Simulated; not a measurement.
# PbF6ZnZr4Pd2, a composed functional: a self-consistent calculation at fixed positions

Program: an electronic-structure code (development build), plane waves with its own PAW datasets. The cell is a stack of two films. It was generated, and needn't be a real material.

## Input

Lengths are in Å, energies in eV and positions fractional. Keys for the starting density, mixing and convergence are left out.

```yaml
crystal:
  lattice:
    - [5.374666, -0.068887, 0.052593]
    - [2.05935, -5.286377, 0.019255]
    - [0.09156, 0.000452, 9.527377]
  atoms:
    - { symbol: Pb, position: [0.957282, 0.797049, 0.415654] }
    - { symbol: F, position: [0.930971, 0.125226, 0.300783] }
    - { symbol: F, position: [0.435706, 0.223966, 0.152645] }
    - { symbol: F, position: [0.877152, 0.304684, 0.029147] }
    - { symbol: F, position: [0.341025, 0.746543, 0.088764] }
    - { symbol: F, position: [0.849169, 0.643625, 0.237069] }
    - { symbol: F, position: [0.403057, 0.570845, 0.362733] }
    - { symbol: Zn, position: [0.636361, 0.43664, 0.194682] }
    - { symbol: Zr, position: [0.668866, 0.753223, 0.638925] }
    - { symbol: Zr, position: [0.547246, 0.278035, 0.877552] }
    - { symbol: Zr, position: [0.540566, 0.279927, 0.484456] }
    - { symbol: Zr, position: [0.065932, 0.147483, 0.721986] }
    - { symbol: Pd, position: [0.403277, 0.812842, 0.915037] }
    - { symbol: Pd, position: [0.210409, 0.614794, 0.679632] }
kpoints:
  mp_grid: { grid: [4, 4, 2], shift: [0.5, 0.0, 0.0] }
magnetization:
  spin_polarized: false
scf:
  occupations: { method: fermi_dirac, width: 0.0626 }
  lower_state_search: "off"
hamiltonian:
  pseudopotentials: { kind: paw }
  xc: { exchange: b88, correlation: pbe }
basis:
  ecutwfc: 420
```

## Result

- Free energy: -50908.3761 eV per cell, -3636.3126 eV per atom (its zero depends on the PAW datasets)
- Energy extrapolated to zero smearing: -50908.3254 eV per cell
- Valence electrons: 152
- k-points at the start of the run: 16
- Spin: not polarised

Electrons near each atom are the smooth valence density's integral over a sphere (radii in Å: Pb 1.40, F 0.96, Zn 1.40, Zr 1.40, Pd 1.40). The spheres may overlap, only waves up to 11 Å⁻¹ are summed, and the values aren't ionic charges.

| Atom | Electrons |
|---|---|
| Pb 1 | 12.22 |
| F 2 | 6.70 |
| F 3 | 6.66 |
| F 4 | 6.67 |
| F 5 | 6.83 |
| F 6 | 6.73 |
| F 7 | 6.81 |
| Zn 8 | 11.75 |
| Zr 9 | 10.04 |
| Zr 10 | 9.79 |
| Zr 11 | 10.14 |
| Zr 12 | 9.92 |
| Pd 13 | 17.79 |
| Pd 14 | 17.43 |

Long-wave Fourier components of the smooth valence density, as its integral over the cell times exp(-iG·r), in electrons:

| h k l | d, Å | Re | Im |
|---|---|---|---|
| 0 0 1 | 9.526 | -1.42 | 3.87 |
| 0 1 0 | 5.260 | -16.0 | 12.1 |
| 1 0 0 | 4.982 | -18.7 | -2.89 |
| 0 0 2 | 4.763 | -11.9 | -2.68 |
| 0 1 -1 | 4.605 | 13.2 | -16.1 |
| 0 1 1 | 4.604 | -5.69 | -0.44 |
| 1 1 0 | 4.573 | 31.0 | 2.27 |
| 1 0 1 | 4.448 | 3.73 | -6.80 |
| 1 0 -1 | 4.383 | -40.8 | -3.40 |
| 1 1 1 | 4.149 | 7.41 | -37.3 |
| 1 1 -1 | 4.097 | 2.04 | -24.0 |
| 0 1 -2 | 3.531 | 11.7 | -12.1 |
| 0 1 2 | 3.530 | 7.81 | 16.3 |
| 1 0 2 | 3.475 | -13.5 | -3.21 |

This state isn't known to be the ground state.
